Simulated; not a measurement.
# In5CoHo, r2SCAN +U: a self-consistent calculation at fixed positions

Program: an electronic-structure code (development build), plane waves with its own PAW datasets. The cell is strained, with displaced atoms. It was generated, and needn't be a real material.

## Input

Lengths are in Å, energies in eV and positions fractional. Keys for the starting density, mixing and convergence are left out.

```yaml
crystal:
  lattice:
    - [4.528965, -0.013215, 0.003599]
    - [-0.013215, 4.538416, 0.015431]
    - [0.005866, 0.025151, 7.430561]
  atoms:
    - { symbol: In, position: [0.000154, 0.486331, 0.304103] }
    - { symbol: In, position: [0.473587, 0.986104, 0.303464] }
    - { symbol: In, position: [0.970735, 0.488639, 0.696537] }
    - { symbol: In, position: [0.522842, 0.986692, 0.701247] }
    - { symbol: Co, position: [0.014895, 0.966438, 0.494108], spin: 3.0 }
    - { symbol: In, position: [0.516202, 0.517018, 0.011646] }
    - { symbol: Ho, position: [0.024759, 0.980775, 0.016614], spin: -4.0 }
kpoints:
  mp_grid: { grid: [4, 4, 3], shift: [0.0, 0.0, 0.5] }
magnetization:
  spin_polarized: true
scf:
  occupations: { method: fermi_dirac, width: 0.0627 }
hamiltonian:
  pseudopotentials: { kind: paw }
  xc: r2scan
  hubbard:
    projectors: all-electron-ortho-atomic
    sites:
      - { species: Co, l: d, u_eff: 5.77 }
      - { species: Ho, l: f, u_eff: 2.23 }
basis:
  ecutwfc: 500
```

## Result

- Free energy: -44521.9604 eV per cell, -6360.2801 eV per atom (its zero depends on the PAW datasets)
- Energy extrapolated to zero smearing: -44521.9456 eV per cell
- Valence electrons: 103
- k-points at the start of the run: 26
- Spin: collinear
- Total spin moment of the cell: about -2.2 μB

Electrons near each atom are the smooth valence density's integral over a sphere (radii in Å: In 1.40, Co 1.39, Ho 1.40). The spheres may overlap, only waves up to 11 Å⁻¹ are summed, and the values aren't ionic charges. The spin moments are the program's own, from other spheres that don't overlap.

| Atom | Electrons | Spin moment, μB |
|---|---|---|
| In 1 | 11.62 | 0.00 |
| In 2 | 11.62 | 0.00 |
| In 3 | 11.54 | 0.00 |
| In 4 | 11.55 | 0.00 |
| Co 5 | 16.56 | 1.88 |
| In 6 | 11.55 | 0.03 |
| Ho 7 | 18.84 | -4.07 |

Long-wave Fourier components of the smooth valence density, as its integral over the cell times exp(-iG·r), in electrons:

| h k l | d, Å | Re | Im |
|---|---|---|---|
| 0 0 1 | 7.430 | -0.46 | -3.33 |
| 0 1 0 | 4.538 | 21.1 | 6.32 |
| 1 0 0 | 4.529 | 21.4 | -1.40 |
| 0 1 1 | 3.885 | -6.91 | -1.53 |
| 1 0 1 | 3.870 | -12.6 | -2.35 |
| 1 0 -1 | 3.864 | -3.62 | 1.12 |
| 0 1 -1 | 3.861 | -7.46 | 1.29 |
| 0 0 2 | 3.715 | 9.39 | -2.98 |
| 1 -1 0 | 3.215 | 2.09 | -6.75 |
| 1 1 0 | 3.196 | 3.22 | -4.83 |
| 1 -1 -1 | 2.955 | 19.0 | 2.17 |
| 1 -1 1 | 2.947 | 16.4 | -2.24 |
| 1 1 1 | 2.943 | 16.2 | -4.60 |
| 1 1 -1 | 2.930 | 18.4 | 0.30 |

This state isn't known to be the ground state. An open f shell has many self-consistent states, and a run often ends in a higher one.
